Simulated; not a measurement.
# BSc, r2SCAN: a self-consistent calculation at fixed positions

Program: an electronic-structure code (development build), plane waves with its own PAW datasets. The system is an isolated atom, molecule or cluster in a periodic box.

## Input

Lengths are in Å, energies in eV and positions fractional. Keys for the starting density, mixing and convergence are left out.

```yaml
crystal:
  lattice:
    - [12.630196, 0.0, 0.0]
    - [0.0, 12.630196, 0.0]
    - [0.0, 0.0, 12.630196]
  atoms:
    - { symbol: B, position: [0.5, 0.5, 0.41324512], spin: 1.0 }
    - { symbol: Sc, position: [0.5, 0.5, 0.58675488], spin: 1.0 }
kpoints:
  mp_grid: { grid: [1, 1, 1], shift: [0.0, 0.0, 0.0] }
magnetization:
  spin_polarized: true
scf:
  occupations: { method: fermi_dirac }
hamiltonian:
  pseudopotentials: { kind: paw }
  xc: r2scan
basis:
  ecutwfc: 500
```

## Result

- Free energy: -2289.5522 eV per cell, -1144.7761 eV per atom (its zero depends on the PAW datasets)
- Energy extrapolated to zero smearing: -2289.5453 eV per cell
- Valence electrons: 14
- k-points at the start of the run: 1
- Spin: collinear
- Total spin moment of the cell: about 4.0 μB

Electrons near each atom are the smooth valence density's integral over a sphere (radii in Å: B 1.15, Sc 1.40). The spheres may overlap, only waves up to 11 Å⁻¹ are summed, and the values aren't ionic charges. The spin moments are the program's own, from other spheres that don't overlap.

| Atom | Electrons | Spin moment, μB |
|---|---|---|
| B 1 | 2.21 | 0.80 |
| Sc 2 | 9.46 | 0.78 |

Long-wave Fourier components of the smooth valence density, as its integral over the cell times exp(-iG·r), in electrons:

| h k l | d, Å | Re | Im |
|---|---|---|---|
| 0 0 1 | 12.630 | -11.5 | 3.59 |
| 0 1 0 | 12.630 | -13.4 | 0.00 |
| 1 0 0 | 12.630 | -13.4 | 0.00 |
| 0 1 1 | 8.931 | 11.0 | -3.49 |
| 0 1 -1 | 8.931 | 11.0 | 3.49 |
| 1 0 1 | 8.931 | 11.0 | -3.49 |
| 1 0 -1 | 8.931 | 11.0 | 3.49 |
| 1 1 0 | 8.931 | 12.8 | 0.00 |
| 1 -1 0 | 8.931 | 12.8 | 0.00 |
| 1 1 1 | 7.292 | -10.6 | 3.41 |
| 1 1 -1 | 7.292 | -10.6 | -3.41 |
| 1 -1 1 | 7.292 | -10.6 | 3.41 |
| 1 -1 -1 | 7.292 | -10.6 | -3.41 |
| 0 0 2 | 6.315 | 5.63 | -5.63 |

This state isn't known to be the ground state.
